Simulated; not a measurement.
# Rh4Sm2, r2SCAN: a self-consistent calculation at fixed positions

Program: an electronic-structure code (development build), plane waves with its own PAW datasets. The cell is a known structure type with other elements put in, then strained and with its atoms displaced. It was generated, and needn't be a real material.

## Input

Lengths are in Å, energies in eV and positions fractional. Keys for the starting density, mixing and convergence are left out.

```yaml
crystal:
  lattice:
    - [0.135614, 3.701996, 3.615748]
    - [3.768936, 0.141453, 3.609908]
    - [3.94612, 3.873341, -0.035731]
  atoms:
    - { symbol: Rh, position: [0.691613, 0.595812, 0.588757] }
    - { symbol: Rh, position: [0.145345, 0.603039, 0.630118] }
    - { symbol: Rh, position: [0.679364, 0.603596, 0.094759] }
    - { symbol: Rh, position: [0.635709, 0.118324, 0.583737] }
    - { symbol: Sm, position: [0.006532, 0.042187, 0.974918] }
    - { symbol: Sm, position: [0.266273, 0.234283, 0.219117] }
kpoints:
  mp_grid: { grid: [4, 4, 4], shift: [0.0, 0.5, 0.0] }
magnetization:
  spin_polarized: true
scf:
  occupations: { method: fermi_dirac }
hamiltonian:
  pseudopotentials: { kind: paw }
  xc: r2scan
basis:
  ecutwfc: 500
```

## Result

- Free energy: -42180.1600 eV per cell, -7030.0267 eV per atom (its zero depends on the PAW datasets)
- Energy extrapolated to zero smearing: -42180.0416 eV per cell
- Valence electrons: 100
- k-points at the start of the run: 32
- Spin: collinear
- Total spin moment of the cell: about 10.4 μB

Electrons near each atom are the smooth valence density's integral over a sphere (radii in Å: Rh 1.40, Sm 1.40). The spheres may overlap, only waves up to 11 Å⁻¹ are summed, and the values aren't ionic charges. The spin moments are the program's own, from other spheres that don't overlap.

| Atom | Electrons | Spin moment, μB |
|---|---|---|
| Rh 1 | 16.54 | -0.20 |
| Rh 2 | 16.64 | -0.23 |
| Rh 3 | 16.57 | -0.22 |
| Rh 4 | 16.59 | -0.22 |
| Sm 5 | 13.98 | 5.36 |
| Sm 6 | 13.92 | 5.40 |

Long-wave Fourier components of the smooth valence density, as its integral over the cell times exp(-iG·r), in electrons:

| h k l | d, Å | Re | Im |
|---|---|---|---|
| 0 0 1 | 4.427 | -7.62 | 6.76 |
| 1 1 1 | 4.370 | -7.74 | -11.2 |
| 1 0 0 | 4.170 | -0.96 | 12.2 |
| 0 1 0 | 4.162 | -10.4 | 0.40 |
| 0 1 1 | 3.780 | -1.01 | -4.28 |
| 1 0 1 | 3.707 | 3.88 | 0.40 |
| 1 1 0 | 3.630 | -5.70 | -2.49 |
| 1 1 2 | 2.764 | 14.4 | 3.33 |
| 1 0 -1 | 2.632 | 13.4 | -6.70 |
| 1 2 1 | 2.604 | 14.2 | -2.89 |
| 0 1 -1 | 2.604 | 14.2 | -0.05 |
| 2 1 1 | 2.584 | 14.7 | 2.80 |
| 1 -1 0 | 2.543 | 11.8 | -5.78 |
| 0 1 2 | 2.329 | 10.4 | 20.4 |

A later search on this cell and these settings reached a state 1.2 meV per atom lower, so the state above isn't the ground state. An open f shell has many self-consistent states, and a run often ends in a higher one.
